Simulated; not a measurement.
# Te4Bi2Pb, PBE0: a self-consistent calculation at fixed positions

Program: an electronic-structure code (development build), plane waves with its own PAW datasets. The cell is a known structure type with other elements put in, at an estimated volume. It was generated, and needn't be a real material.

## Input

Lengths are in Å, energies in eV and positions fractional. Keys for the starting density, mixing and convergence are left out.

```yaml
crystal:
  lattice:
    - [4.423923, 0.0, 0.0]
    - [-2.211962, 3.831231, 0.0]
    - [-2.211962, 1.277077, 13.506062]
  atoms:
    - { symbol: Te, position: [0.289, 0.711, 0.867] }
    - { symbol: Te, position: [0.711, 0.289, 0.133] }
    - { symbol: Bi, position: [0.425, 0.575, 0.275] }
    - { symbol: Bi, position: [0.575, 0.425, 0.725] }
    - { symbol: Pb, position: [0.0, 0.0, 0.0] }
    - { symbol: Te, position: [0.136, 0.864, 0.408] }
    - { symbol: Te, position: [0.864, 0.136, 0.592] }
kpoints:
  mp_grid: { grid: [3, 3, 1], shift: [0, 0, 0] }
magnetization:
  spin_polarized: false
scf:
  occupations: { method: fermi_dirac }
hamiltonian:
  pseudopotentials: { kind: paw }
  xc: pbe0
basis:
  ecutwfc: 420
```

## Result

The hybrid ran on the mesh above. Its free energy and density were then corrected to a 5×5×2 mesh, by adding the change that a PBE run showed between the two meshes.

- Free energy: -64637.1301 eV per cell, -9233.8757 eV per atom (its zero depends on the PAW datasets)
- Valence electrons: 108
- k-points at the start of the run: 4
- Spin: not polarised

Electrons near each atom are the smooth valence density's integral over a sphere (radii in Å: Te 1.40, Bi 1.40, Pb 1.40). The spheres may overlap, only waves up to 11 Å⁻¹ are summed, and the values aren't ionic charges.

| Atom | Electrons |
|---|---|
| Te 1 | 14.16 |
| Te 2 | 14.16 |
| Bi 3 | 12.63 |
| Bi 4 | 12.63 |
| Pb 5 | 11.93 |
| Te 6 | 14.01 |
| Te 7 | 14.01 |

Long-wave Fourier components of the smooth valence density, as its integral over the cell times exp(-iG·r), in electrons:

| h k l | d, Å | Re | Im |
|---|---|---|---|
| 0 0 1 | 13.506 | 3.76 | 0.00 |
| 0 0 2 | 6.753 | -3.83 | 0.00 |
| 0 0 3 | 4.502 | 4.20 | 0.00 |
| 1 -1 -1 | 3.814 | 1.15 | 0.00 |
| 0 1 0 | 3.814 | 1.15 | 0.00 |
| 1 0 0 | 3.814 | 1.15 | 0.00 |
| 0 1 1 | 3.764 | -2.37 | 0.00 |
| 1 -1 0 | 3.764 | -2.37 | 0.00 |
| 1 0 -1 | 3.764 | -2.37 | 0.00 |
| 0 1 -1 | 3.583 | -5.66 | 0.00 |
| 1 0 1 | 3.583 | -5.66 | 0.00 |
| 1 -1 -2 | 3.583 | -5.66 | 0.00 |
| 0 1 2 | 3.464 | -7.63 | 0.00 |
| 1 -1 1 | 3.464 | -7.63 | 0.00 |

This state isn't known to be the ground state.
